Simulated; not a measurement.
# W4Zr2, PBE: a self-consistent calculation at fixed positions

Program: an electronic-structure code (development build), plane waves with its own PAW datasets. The cell matches entry 1539740 of the Crystallography Open Database, at 0.980 times its volume per atom.

## Input

Lengths are in Å, energies in eV and positions fractional. Keys for the starting density, mixing and convergence are left out.

```yaml
crystal:
  lattice:
    - [0.0, 3.78165, 3.78165]
    - [3.78165, 0.0, 3.78165]
    - [3.78165, 3.78165, 0.0]
  atoms:
    - { symbol: W, position: [0.625, 0.625, 0.625] }
    - { symbol: W, position: [0.125, 0.625, 0.625] }
    - { symbol: W, position: [0.625, 0.625, 0.125] }
    - { symbol: W, position: [0.625, 0.125, 0.625] }
    - { symbol: Zr, position: [0.0, 0.0, 0.0] }
    - { symbol: Zr, position: [0.25, 0.25, 0.25] }
kpoints:
  mp_grid: { grid: [4, 4, 4], shift: [0.0, 0.0, 0.0] }
magnetization:
  spin_polarized: false
scf:
  occupations: { method: fermi_dirac }
  lower_state_search: "off"
hamiltonian:
  pseudopotentials: { kind: paw }
  xc: pbe
basis:
  ecutwfc: 420
```

## Result

- Free energy: -49907.8696 eV per cell, -8317.9783 eV per atom (its zero depends on the PAW datasets)
- Energy extrapolated to zero smearing: -49907.8431 eV per cell
- Valence electrons: 80
- k-points at the start of the run: 8
- Spin: not polarised

Electrons near each atom are the smooth valence density's integral over a sphere (radii in Å: W 1.40, Zr 1.40). The spheres may overlap, only waves up to 11 Å⁻¹ are summed, and the values aren't ionic charges.

| Atom | Electrons |
|---|---|
| W 1 | 12.73 |
| W 2 | 12.73 |
| W 3 | 12.73 |
| W 4 | 12.73 |
| Zr 5 | 10.02 |
| Zr 6 | 10.02 |

Long-wave Fourier components of the smooth valence density, as its integral over the cell times exp(-iG·r), in electrons:

| h k l | d, Å | Re | Im |
|---|---|---|---|
| 0 1 0 | 4.367 | -6.02 | 6.02 |
| 1 0 0 | 4.367 | -6.02 | 6.02 |
| 0 0 1 | 4.367 | -6.02 | 6.02 |
| 1 1 1 | 4.367 | -6.02 | -6.02 |
| 1 -1 0 | 2.674 | 10.2 | 0.00 |
| 0 1 -1 | 2.674 | 10.2 | 0.00 |
| 1 0 -1 | 2.674 | 10.2 | 0.00 |
| 1 2 1 | 2.674 | 10.2 | 0.00 |
| 2 1 1 | 2.674 | 10.2 | 0.00 |
| 1 1 2 | 2.674 | 10.2 | 0.00 |
| 0 2 1 | 2.280 | 11.0 | 11.0 |
| 1 1 -1 | 2.280 | 11.0 | -11.0 |
| 1 2 0 | 2.280 | 11.0 | 11.0 |
| 1 -1 1 | 2.280 | 11.0 | -11.0 |

This state isn't known to be the ground state.
